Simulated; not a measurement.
# Sb3Ti2Cu, PBE: a self-consistent calculation at fixed positions

Program: an electronic-structure code (development build), plane waves with its own PAW datasets. The cell is strained, with displaced atoms. It was generated, and needn't be a real material.

## Input

Lengths are in Å, energies in eV and positions fractional. Keys for the starting density, mixing and convergence are left out.

```yaml
crystal:
  lattice:
    - [3.83302, 0.079501, 0.007735]
    - [0.079501, 4.087377, 0.057234]
    - [0.017041, 0.126093, 9.064319]
  atoms:
    - { symbol: Sb, position: [0.001333, 0.487323, 0.396055] }
    - { symbol: Sb, position: [0.475019, 0.975621, 0.63633] }
    - { symbol: Ti, position: [0.006337, 0.489601, 0.740915] }
    - { symbol: Ti, position: [0.521956, 0.009824, 0.279762] }
    - { symbol: Sb, position: [0.481098, 0.476781, 0.004751] }
    - { symbol: Cu, position: [0.011366, 0.045391, 0.991993] }
kpoints:
  mp_grid: { grid: [5, 5, 2], shift: [0.5, 0.0, 0.5] }
magnetization:
  spin_polarized: false
scf:
  occupations: { method: fermi_dirac }
  lower_state_search: "off"
hamiltonian:
  pseudopotentials: { kind: paw }
  xc: pbe
basis:
  ecutwfc: 420
```

## Result

- Free energy: -31078.6900 eV per cell, -5179.7817 eV per atom (its zero depends on the PAW datasets)
- Energy extrapolated to zero smearing: -31078.5910 eV per cell
- Valence electrons: 88
- k-points at the start of the run: 25
- Spin: not polarised

Electrons near each atom are the smooth valence density's integral over a sphere (radii in Å: Sb 1.40, Ti 1.40, Cu 1.40). The spheres may overlap, only waves up to 11 Å⁻¹ are summed, and the values aren't ionic charges.

| Atom | Electrons |
|---|---|
| Sb 1 | 13.07 |
| Sb 2 | 13.08 |
| Ti 3 | 10.62 |
| Ti 4 | 10.52 |
| Sb 5 | 13.12 |
| Cu 6 | 18.39 |

Long-wave Fourier components of the smooth valence density, as its integral over the cell times exp(-iG·r), in electrons:

| h k l | d, Å | Re | Im |
|---|---|---|---|
| 0 0 1 | 9.062 | 9.31 | 2.76 |
| 0 0 2 | 4.531 | 11.6 | 3.07 |
| 0 1 0 | 4.084 | 4.63 | -6.53 |
| 1 0 0 | 3.831 | 5.66 | -3.32 |
| 0 1 1 | 3.762 | 3.80 | -7.73 |
| 0 1 -1 | 3.685 | 6.82 | -4.77 |
| 1 0 1 | 3.532 | 7.67 | 2.06 |
| 1 0 -1 | 3.525 | 2.49 | -4.86 |
| 0 1 2 | 3.076 | 4.52 | -17.0 |
| 0 0 3 | 3.021 | 39.3 | -3.06 |
| 0 1 -2 | 2.992 | -0.40 | 6.88 |
| 1 0 2 | 2.930 | 7.01 | 13.0 |
| 1 0 -2 | 2.921 | 10.3 | -17.9 |
| 1 1 0 | 2.852 | -8.74 | -4.73 |

This state isn't known to be the ground state.
